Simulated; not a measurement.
# BCH5, r2SCAN: a self-consistent calculation at fixed positions

Program: an electronic-structure code (development build), plane waves with its own PAW datasets. The system is an isolated atom, molecule or cluster in a periodic box.

## Input

Lengths are in Å, energies in eV and positions fractional. Keys for the starting density, mixing and convergence are left out.

```yaml
crystal:
  lattice:
    - [9.275776, 0.0, 0.0]
    - [0.0, 10.639203, 0.0]
    - [0.0, 0.0, 10.584675]
  atoms:
    - { symbol: B, position: [0.515260151, 0.455350676, 0.470075373] }
    - { symbol: C, position: [0.483208066, 0.582895368, 0.551814367] }
    - { symbol: H, position: [0.540910073, 0.361145974, 0.522942326] }
    - { symbol: H, position: [0.505904949, 0.455061792, 0.363006451] }
    - { symbol: H, position: [0.437872738, 0.557778837, 0.636993549] }
    - { symbol: H, position: [0.585769919, 0.621970196, 0.575181772] }
    - { symbol: H, position: [0.414230081, 0.638854026, 0.503044398] }
kpoints:
  mp_grid: { grid: [1, 1, 1], shift: [0.0, 0.0, 0.0] }
magnetization:
  spin_polarized: false
scf:
  occupations: { method: fermi_dirac, width: 0.0139 }
  lower_state_search: "off"
hamiltonian:
  pseudopotentials: { kind: paw }
  xc: r2scan
basis:
  ecutwfc: 500
```

## Result

- Free energy: -487.7610 eV per cell, -69.6801 eV per atom (its zero depends on the PAW datasets)
- Energy extrapolated to zero smearing: -487.7610 eV per cell
- Valence electrons: 12
- k-points at the start of the run: 1
- Spin: not polarised

Electrons near each atom are the smooth valence density's integral over a sphere (radii in Å: B 1.15, C 1.06, H 0.66). The spheres may overlap, only waves up to 11 Å⁻¹ are summed, and the values aren't ionic charges.

| Atom | Electrons |
|---|---|
| B 1 | 3.27 |
| C 2 | 4.73 |
| H 3 | 0.82 |
| H 4 | 0.85 |
| H 5 | 0.95 |
| H 6 | 0.89 |
| H 7 | 0.97 |

Long-wave Fourier components of the smooth valence density, as its integral over the cell times exp(-iG·r), in electrons:

| h k l | d, Å | Re | Im |
|---|---|---|---|
| 0 1 0 | 10.639 | -9.77 | 1.84 |
| 0 0 1 | 10.585 | -10.4 | 1.28 |
| 1 0 0 | 9.276 | -11.0 | -0.22 |
| 0 1 1 | 7.504 | 7.03 | -2.54 |
| 0 1 -1 | 7.504 | 9.80 | -0.71 |
| 1 1 0 | 6.992 | 9.62 | -1.37 |
| 1 -1 0 | 6.992 | 8.33 | 1.79 |
| 1 0 1 | 6.976 | 9.77 | -0.96 |
| 1 0 -1 | 6.976 | 9.30 | 1.26 |
| 1 1 1 | 5.834 | -7.32 | 2.08 |
| 1 1 -1 | 5.834 | -9.35 | 0.44 |
| 1 -1 1 | 5.834 | -8.64 | -0.79 |
| 1 -1 -1 | 5.834 | -5.65 | -2.28 |
| 0 2 0 | 5.320 | 4.72 | -2.65 |

This state isn't known to be the ground state.
